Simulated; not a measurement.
# Ca4Li2, HSE06: a self-consistent calculation at fixed positions

Program: an electronic-structure code (development build), plane waves with its own PAW datasets. The cell is a known structure type with other elements put in, at an estimated volume, with no exact symmetry. It was generated, and needn't be a real material.

## Input

Lengths are in Å, energies in eV and positions fractional. Keys for the starting density, mixing and convergence are left out.

```yaml
crystal:
  lattice:
    - [-0.0491932, 4.50906722, 0.01439413]
    - [4.47082109, -0.0491932, 0.03941585]
    - [2.14458073, 2.20574951, -7.58952259]
  atoms:
    - { symbol: Ca, position: [0.506901, 0.995869, 0.987824] }
    - { symbol: Ca, position: [0.002145, 0.523262, 0.019298] }
    - { symbol: Ca, position: [0.342249, 0.288704, 0.367126] }
    - { symbol: Ca, position: [0.624073, 0.552575, 0.689114] }
    - { symbol: Li, position: [0.161719, 0.163436, 0.733619] }
    - { symbol: Li, position: [0.864191, 0.809882, 0.265992] }
kpoints:
  mp_grid: { grid: [3, 3, 1], shift: [0, 0, 0] }
magnetization:
  spin_polarized: false
scf:
  occupations: { method: fermi_dirac, width: 0.0625 }
hamiltonian:
  pseudopotentials: { kind: paw }
  xc: hse06
basis:
  ecutwfc: 420
```

## Result

The hybrid ran on the mesh above. Its free energy and density were then corrected to a 4×4×3 mesh, by adding the change that a PBE run showed between the two meshes.

- Free energy: -7676.5714 eV per cell, -1279.4286 eV per atom (its zero depends on the PAW datasets)
- Valence electrons: 46
- k-points at the start of the run: 5
- Spin: not polarised

Electrons near each atom are the smooth valence density's integral over a sphere (radii in Å: Ca 1.40, Li 1.40). The spheres may overlap, only waves up to 11 Å⁻¹ are summed, and the values aren't ionic charges.

| Atom | Electrons |
|---|---|
| Ca 1 | 8.59 |
| Ca 2 | 8.58 |
| Ca 3 | 8.38 |
| Ca 4 | 8.47 |
| Li 5 | 2.85 |
| Li 6 | 2.74 |

Long-wave Fourier components of the smooth valence density, as its integral over the cell times exp(-iG·r), in electrons:

| h k l | d, Å | Re | Im |
|---|---|---|---|
| 0 0 1 | 7.615 | 7.93 | 1.29 |
| 1 0 0 | 4.331 | -6.31 | -0.96 |
| 1 0 1 | 4.315 | -1.30 | -1.15 |
| 0 1 0 | 4.309 | -6.38 | -3.23 |
| 0 1 1 | 4.268 | 0.40 | 1.72 |
| 0 0 2 | 3.808 | 3.46 | 1.39 |
| 0 1 -1 | 3.384 | 5.60 | 6.93 |
| 1 0 -1 | 3.382 | 8.17 | 4.94 |
| 1 0 2 | 3.360 | 8.38 | -4.76 |
| 0 1 2 | 3.326 | 9.36 | 4.72 |
| 1 -1 0 | 3.209 | 2.80 | -5.36 |
| 1 1 1 | 3.140 | 1.84 | 5.46 |
| 1 -1 1 | 2.966 | -16.1 | 2.87 |
| 1 -1 -1 | 2.949 | -16.3 | 0.79 |

This state isn't known to be the ground state.
